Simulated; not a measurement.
# CaZr2In2, r2SCAN: a self-consistent calculation at fixed positions

Program: an electronic-structure code (development build), plane waves with its own PAW datasets. The cell is a known structure type with other elements put in, at an estimated volume. It was generated, and needn't be a real material.

## Input

Lengths are in Å, energies in eV and positions fractional. Keys for the starting density, mixing and convergence are left out.

```yaml
crystal:
  lattice:
    - [4.458507, 0.0, 0.0]
    - [-2.229253, 3.861185, 0.0]
    - [0.0, 0.0, 7.662388]
  atoms:
    - { symbol: Ca, position: [0.0, 0.0, 0.0] }
    - { symbol: Zr, position: [0.3333, 0.6667, 0.6293] }
    - { symbol: Zr, position: [0.6667, 0.3333, 0.3707] }
    - { symbol: In, position: [0.3333, 0.6667, 0.26217] }
    - { symbol: In, position: [0.6667, 0.3333, 0.73783] }
kpoints:
  mp_grid: { grid: [5, 5, 3], shift: [0.0, 0.0, 0.5] }
magnetization:
  spin_polarized: false
scf:
  occupations: { method: fermi_dirac }
  lower_state_search: "off"
hamiltonian:
  pseudopotentials: { kind: paw }
  xc: r2scan
basis:
  ecutwfc: 500
```

## Result

- Free energy: -21433.7768 eV per cell, -4286.7554 eV per atom (its zero depends on the PAW datasets)
- Energy extrapolated to zero smearing: -21433.7033 eV per cell
- Valence electrons: 60
- k-points at the start of the run: 24
- Spin: not polarised

Electrons near each atom are the smooth valence density's integral over a sphere (radii in Å: Ca 1.40, Zr 1.40, In 1.40). The spheres may overlap, only waves up to 11 Å⁻¹ are summed, and the values aren't ionic charges.

| Atom | Electrons |
|---|---|
| Ca 1 | 8.37 |
| Zr 2 | 10.10 |
| Zr 3 | 10.10 |
| In 4 | 11.91 |
| In 5 | 11.91 |

Long-wave Fourier components of the smooth valence density, as its integral over the cell times exp(-iG·r), in electrons:

| h k l | d, Å | Re | Im |
|---|---|---|---|
| 0 0 1 | 7.662 | -7.53 | 0.00 |
| 1 0 0 | 3.861 | -9.99 | 0.00 |
| 0 1 0 | 3.861 | -9.99 | 0.00 |
| 1 -1 0 | 3.861 | -10.0 | 0.00 |
| 0 0 2 | 3.831 | -12.2 | 0.00 |
| 1 0 1 | 3.448 | 5.33 | 0.00 |
| 1 0 -1 | 3.448 | 17.7 | 0.00 |
| 0 1 1 | 3.448 | 17.7 | 0.00 |
| 0 1 -1 | 3.448 | 5.33 | 0.00 |
| 1 -1 1 | 3.448 | 17.7 | 0.00 |
| 1 -1 -1 | 3.448 | 5.33 | 0.00 |
| 0 1 2 | 2.720 | 19.3 | 0.00 |
| 0 1 -2 | 2.720 | 4.92 | 0.00 |
| 1 0 2 | 2.720 | 4.92 | 0.00 |

This state isn't known to be the ground state.
